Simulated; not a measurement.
# K2F6Ru, a composed functional: a self-consistent calculation at fixed positions

Program: an electronic-structure code (development build), plane waves with its own PAW datasets. The cell is a known structure type with other elements put in, at an estimated volume. It was generated, and needn't be a real material.

## Input

Lengths are in Å, energies in eV and positions fractional. Keys for the starting density, mixing and convergence are left out.

```yaml
crystal:
  lattice:
    - [5.65205034, 0.0, 0.0]
    - [-2.82602517, 4.89482135, 0.0]
    - [0.0, 0.0, 4.65177347]
  atoms:
    - { symbol: K, position: [0.3333, 0.6667, 0.695] }
    - { symbol: K, position: [0.6667, 0.3333, 0.305] }
    - { symbol: F, position: [0.144, 0.856, 0.213] }
    - { symbol: F, position: [0.144, 0.288, 0.213] }
    - { symbol: F, position: [0.712, 0.856, 0.213] }
    - { symbol: F, position: [0.856, 0.144, 0.787] }
    - { symbol: F, position: [0.288, 0.144, 0.787] }
    - { symbol: F, position: [0.856, 0.712, 0.787] }
    - { symbol: Ru, position: [0.0, 0.0, 0.0] }
kpoints:
  mp_grid: { grid: [4, 4, 4], shift: [0.0, 0.0, 0.0] }
magnetization:
  spin_polarized: false
scf:
  occupations: { method: methfessel_paxton, width: 0.1326 }
  lower_state_search: "off"
hamiltonian:
  pseudopotentials: { kind: paw }
  xc: { exchange: r2scan, correlation: pbesol }
basis:
  ecutwfc: 500
```

## Result

- Free energy: -13858.6527 eV per cell, -1539.8503 eV per atom (its zero depends on the PAW datasets)
- Energy extrapolated to zero smearing: -13858.6434 eV per cell
- Valence electrons: 76
- k-points at the start of the run: 24
- Spin: not polarised

Electrons near each atom are the smooth valence density's integral over a sphere (radii in Å: K 1.40, F 0.96, Ru 1.40). The spheres may overlap, only waves up to 11 Å⁻¹ are summed, and the values aren't ionic charges.

| Atom | Electrons |
|---|---|
| K 1 | 7.81 |
| K 2 | 7.81 |
| F 3 | 6.93 |
| F 4 | 6.93 |
| F 5 | 6.93 |
| F 6 | 6.93 |
| F 7 | 6.93 |
| F 8 | 6.93 |
| Ru 9 | 18.98 |

Long-wave Fourier components of the smooth valence density, as its integral over the cell times exp(-iG·r), in electrons:

| h k l | d, Å | Re | Im |
|---|---|---|---|
| 1 0 0 | 4.895 | 18.7 | 0.00 |
| 0 1 0 | 4.895 | 18.7 | 0.00 |
| 1 -1 0 | 4.895 | 18.7 | 0.00 |
| 0 0 1 | 4.652 | 16.7 | 0.00 |
| 1 0 1 | 3.372 | 17.1 | 0.00 |
| 1 0 -1 | 3.372 | 12.6 | 0.00 |
| 0 1 1 | 3.372 | 12.6 | 0.00 |
| 0 1 -1 | 3.372 | 17.1 | 0.00 |
| 1 -1 1 | 3.372 | 12.7 | 0.00 |
| 1 -1 -1 | 3.372 | 17.1 | 0.00 |
| 1 1 0 | 2.826 | 9.70 | 0.00 |
| 2 -1 0 | 2.826 | 9.70 | 0.00 |
| 1 -2 0 | 2.826 | 9.70 | 0.00 |
| 2 0 0 | 2.447 | -9.57 | 0.00 |

This state isn't known to be the ground state.
